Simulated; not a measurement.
# RhTaSr2O6, PBE +U: a self-consistent calculation at fixed positions

Program: an electronic-structure code (development build), plane waves with its own PAW datasets. The cell is a known structure type with other elements put in, at an estimated volume. It was generated, and needn't be a real material.

## Input

Lengths are in Å, energies in eV and positions fractional. Keys for the starting density, mixing and convergence are left out.

```yaml
crystal:
  lattice:
    - [0.0, 4.0809189, 4.0809189]
    - [4.0809189, 0.0, 4.0809189]
    - [4.0809189, 4.0809189, 0.0]
  atoms:
    - { symbol: Rh, position: [0.0, 0.0, 0.0], spin: 4.0 }
    - { symbol: Ta, position: [0.5, 0.5, 0.5] }
    - { symbol: Sr, position: [0.25, 0.25, 0.25] }
    - { symbol: Sr, position: [0.75, 0.75, 0.75] }
    - { symbol: O, position: [0.743817636, 0.256182364, 0.256182364] }
    - { symbol: O, position: [0.256182364, 0.743817636, 0.743817636] }
    - { symbol: O, position: [0.256182364, 0.743817636, 0.256182364] }
    - { symbol: O, position: [0.743817636, 0.256182364, 0.743817636] }
    - { symbol: O, position: [0.256182364, 0.256182364, 0.743817636] }
    - { symbol: O, position: [0.743817636, 0.743817636, 0.256182364] }
kpoints:
  mp_grid: { grid: [4, 4, 4], shift: [0.0, 0.0, 0.0] }
magnetization:
  spin_polarized: true
scf:
  occupations: { method: fermi_dirac, width: 0.0857 }
hamiltonian:
  pseudopotentials: { kind: paw }
  xc: pbe
  hubbard:
    projectors: all-electron-ortho-atomic
    sites: [{ species: Rh, l: d, u_eff: 1.64 }]
basis:
  ecutwfc: 420
```

## Result

- Free energy: -26836.7667 eV per cell, -2683.6767 eV per atom (its zero depends on the PAW datasets)
- Energy extrapolated to zero smearing: -26836.7666 eV per cell
- Valence electrons: 86
- k-points at the start of the run: 8
- Spin: collinear, with every site's spin moment under 0.01 μB

Electrons near each atom are the smooth valence density's integral over a sphere (radii in Å: Rh 1.40, Ta 1.40, Sr 1.40, O 0.95). The spheres may overlap, only waves up to 11 Å⁻¹ are summed, and the values aren't ionic charges.

| Atom | Electrons |
|---|---|
| Rh 1 | 16.34 |
| Ta 2 | 11.91 |
| Sr 3 | 7.97 |
| Sr 4 | 7.97 |
| O 5 | 5.70 |
| O 6 | 5.70 |
| O 7 | 5.70 |
| O 8 | 5.70 |
| O 9 | 5.70 |
| O 10 | 5.70 |

Eigenvalues of the Hubbard occupation matrices (spin up; spin down):

- Rh 1 4d: 0.40 0.40 0.99 0.99 0.99; 0.40 0.40 0.99 0.99 0.99

Long-wave Fourier components of the smooth valence density, as its integral over the cell times exp(-iG·r), in electrons:

| h k l | d, Å | Re | Im |
|---|---|---|---|
| 0 0 1 | 4.712 | 3.10 | 0.00 |
| 0 1 0 | 4.712 | 3.10 | 0.00 |
| 1 0 0 | 4.712 | 3.10 | 0.00 |
| 1 1 1 | 4.712 | 3.10 | 0.00 |
| 0 1 1 | 4.081 | 19.4 | 0.00 |
| 1 0 1 | 4.081 | 19.4 | 0.00 |
| 1 1 0 | 4.081 | 19.4 | 0.00 |
| 0 1 -1 | 2.886 | 16.4 | 0.00 |
| 1 0 -1 | 2.886 | 16.4 | 0.00 |
| 1 1 2 | 2.886 | 16.4 | 0.00 |
| 1 2 1 | 2.886 | 16.4 | 0.00 |
| 1 -1 0 | 2.886 | 16.4 | 0.00 |
| 2 1 1 | 2.886 | 16.4 | 0.00 |
| 0 1 2 | 2.461 | 4.12 | 0.00 |

This state isn't known to be the ground state.
